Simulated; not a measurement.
# Cl2O2Am2, PBE with spin-orbit coupling: a self-consistent calculation at fixed positions

Program: an electronic-structure code (development build), plane waves with its own PAW datasets. The cell matches entry 4124687 of the Crystallography Open Database, at 1.038 times its volume per atom.

## Input

Lengths are in Å, energies in eV and positions fractional. Keys for the starting density, mixing and convergence are left out.

```yaml
crystal:
  lattice:
    - [4.050565, 0.0, 0.0]
    - [0.0, 4.050565, 0.0]
    - [0.0, 0.0, 6.865708]
  atoms:
    - { symbol: Cl, position: [0.0, 0.5, 0.635] }
    - { symbol: Cl, position: [0.5, 0.0, 0.365] }
    - { symbol: O, position: [0.0, 0.0, 0.0] }
    - { symbol: O, position: [0.5, 0.5, 0.0] }
    - { symbol: Am, position: [0.0, 0.5, 0.18], spin: 6, spin_axis: [0.0, 0.0, 1.0] }
    - { symbol: Am, position: [0.5, 0.0, 0.82], spin: 6, spin_axis: [0.0, 0.0, 1.0] }
kpoints:
  mp_grid: { grid: [5, 5, 3], shift: [0.5, 0.5, 0.0] }
magnetization:
  noncollinear: true
  spin_orbit: true
scf:
  occupations: { method: methfessel_paxton, width: 0.1906 }
hamiltonian:
  pseudopotentials: { kind: paw_fr }
  xc: pbe
basis:
  ecutwfc: 420
```

## Result

- Free energy: -34744.7324 eV per cell, -5790.7887 eV per atom (its zero depends on the PAW datasets)
- Energy extrapolated to zero smearing: -34744.7284 eV per cell
- Valence electrons: 60
- k-points at the start of the run: 12
- Spin: spinor wavefunctions
- Total spin moment of the cell: about (0.0, 0.0, 11.4) μB

Electrons near each atom are the smooth valence density's integral over a sphere (radii in Å: Cl 1.28, O 0.95, Am 1.40). The spheres may overlap, only waves up to 11 Å⁻¹ are summed, and the values aren't ionic charges. The spin moments are the program's own, under a smooth weight round each atom that overlaps its neighbours', so an atom can show some of a neighbour's spin and they needn't add up to the total.

| Atom | Electrons | Spin moment (x, y, z), μB |
|---|---|---|
| Cl 1 | 6.24 | 0.00, 0.00, 0.01 |
| Cl 2 | 6.24 | 0.00, 0.00, 0.01 |
| O 3 | 5.69 | 0.00, 0.00, 0.14 |
| O 4 | 5.69 | 0.00, 0.00, 0.14 |
| Am 5 | 14.26 | 0.00, 0.00, 4.98 |
| Am 6 | 14.26 | 0.00, 0.00, 4.98 |

Long-wave Fourier components of the smooth valence density, as the integral over the cell of the density times exp(-iG·r), in electrons:

| h k l | d, Å | Re | Im |
|---|---|---|---|
| 0 0 1 | 6.866 | 15.7 | 0.00 |
| 0 1 1 | 3.489 | 0.00 | 11.7 |
| 0 1 -1 | 3.489 | 0.00 | -11.7 |
| 1 0 1 | 3.489 | 0.00 | -11.7 |
| 1 0 -1 | 3.489 | 0.00 | 11.7 |
| 0 0 2 | 3.433 | -3.77 | 0.00 |
| 1 1 0 | 2.864 | -14.2 | 0.00 |
| 1 -1 0 | 2.864 | -14.2 | 0.00 |
| 1 1 1 | 2.643 | 5.79 | 0.00 |
| 1 1 -1 | 2.643 | 5.79 | 0.00 |
| 1 -1 1 | 2.643 | 5.79 | 0.00 |
| 1 -1 -1 | 2.643 | 5.79 | 0.00 |
| 0 1 2 | 2.619 | 0.00 | 16.9 |
| 0 1 -2 | 2.619 | 0.00 | -16.9 |

This state isn't known to be the ground state. An open f shell has many self-consistent states, and a run often ends in a higher one.
